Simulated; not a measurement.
# Rh10Si4, r2SCAN: a self-consistent calculation at fixed positions

Program: an electronic-structure code (development build), plane waves with its own PAW datasets. The cell is a known structure type with other elements put in, at an estimated volume. It was generated, and needn't be a real material.

## Input

Lengths are in Å, energies in eV and positions fractional. Keys for the starting density, mixing and convergence are left out.

```yaml
crystal:
  lattice:
    - [0.0, 5.196456, 0.0]
    - [6.706407, -2.598228, 0.0]
    - [0.704787, 0.0, -5.699703]
  atoms:
    - { symbol: Rh, position: [0.7853, 0.4254, 0.6862] }
    - { symbol: Rh, position: [0.3599, 0.5746, 0.8138] }
    - { symbol: Rh, position: [0.2147, 0.5746, 0.3138] }
    - { symbol: Rh, position: [0.6401, 0.4254, 0.1862] }
    - { symbol: Rh, position: [0.191, 0.1916, 0.5787] }
    - { symbol: Rh, position: [0.9994, 0.8084, 0.9213] }
    - { symbol: Rh, position: [0.809, 0.8084, 0.4213] }
    - { symbol: Rh, position: [0.0006, 0.1916, 0.0787] }
    - { symbol: Si, position: [0.417, 0.212, 0.923] }
    - { symbol: Si, position: [0.205, 0.788, 0.577] }
    - { symbol: Si, position: [0.583, 0.788, 0.077] }
    - { symbol: Si, position: [0.795, 0.212, 0.423] }
    - { symbol: Rh, position: [0.5727, 0.0, 0.75] }
    - { symbol: Rh, position: [0.4273, 0.0, 0.25] }
kpoints:
  mp_grid: { grid: [4, 3, 3], shift: [0.0, 0.0, 0.0] }
magnetization:
  spin_polarized: false
scf:
  occupations: { method: gaussian, width: 0.0114 }
  lower_state_search: "off"
hamiltonian:
  pseudopotentials: { kind: paw }
  xc: r2scan
basis:
  ecutwfc: 500
```

## Result

- Free energy: -66714.2077 eV per cell, -4765.3006 eV per atom (its zero depends on the PAW datasets)
- Energy extrapolated to zero smearing: -66714.2070 eV per cell
- Valence electrons: 186
- k-points at the start of the run: 19
- Spin: not polarised

Electrons near each atom are the smooth valence density's integral over a sphere (radii in Å: Rh 1.40, Si 1.40). The spheres may overlap, only waves up to 11 Å⁻¹ are summed, and the values aren't ionic charges.

| Atom | Electrons |
|---|---|
| Rh 1 | 16.38 |
| Rh 2 | 16.38 |
| Rh 3 | 16.38 |
| Rh 4 | 16.38 |
| Rh 5 | 16.34 |
| Rh 6 | 16.34 |
| Rh 7 | 16.34 |
| Rh 8 | 16.34 |
| Si 9 | 4.58 |
| Si 10 | 4.58 |
| Si 11 | 4.58 |
| Si 12 | 4.58 |
| Rh 13 | 16.80 |
| Rh 14 | 16.80 |

Long-wave Fourier components of the smooth valence density, as its integral over the cell times exp(-iG·r), in electrons:

| h k l | d, Å | Re | Im |
|---|---|---|---|
| 0 1 0 | 6.656 | 0.85 | 0.00 |
| 1 0 0 | 4.841 | -1.50 | 0.00 |
| 1 -1 0 | 4.841 | -1.50 | 0.00 |
| 1 0 1 | 3.774 | -0.23 | 0.00 |
| 1 -1 -1 | 3.774 | 0.23 | 0.00 |
| 1 0 -1 | 3.611 | 4.61 | 0.00 |
| 1 -1 1 | 3.611 | -4.61 | 0.00 |
| 1 1 0 | 3.374 | -1.87 | 0.00 |
| 1 -2 0 | 3.374 | -1.87 | 0.00 |
| 0 2 0 | 3.328 | 11.0 | 0.00 |
| 1 1 1 | 3.030 | 21.4 | 0.00 |
| 1 -2 -1 | 3.030 | -21.4 | 0.00 |
| 0 0 2 | 2.850 | -24.5 | 0.00 |
| 1 1 -1 | 2.792 | 23.3 | 0.00 |

This state isn't known to be the ground state.
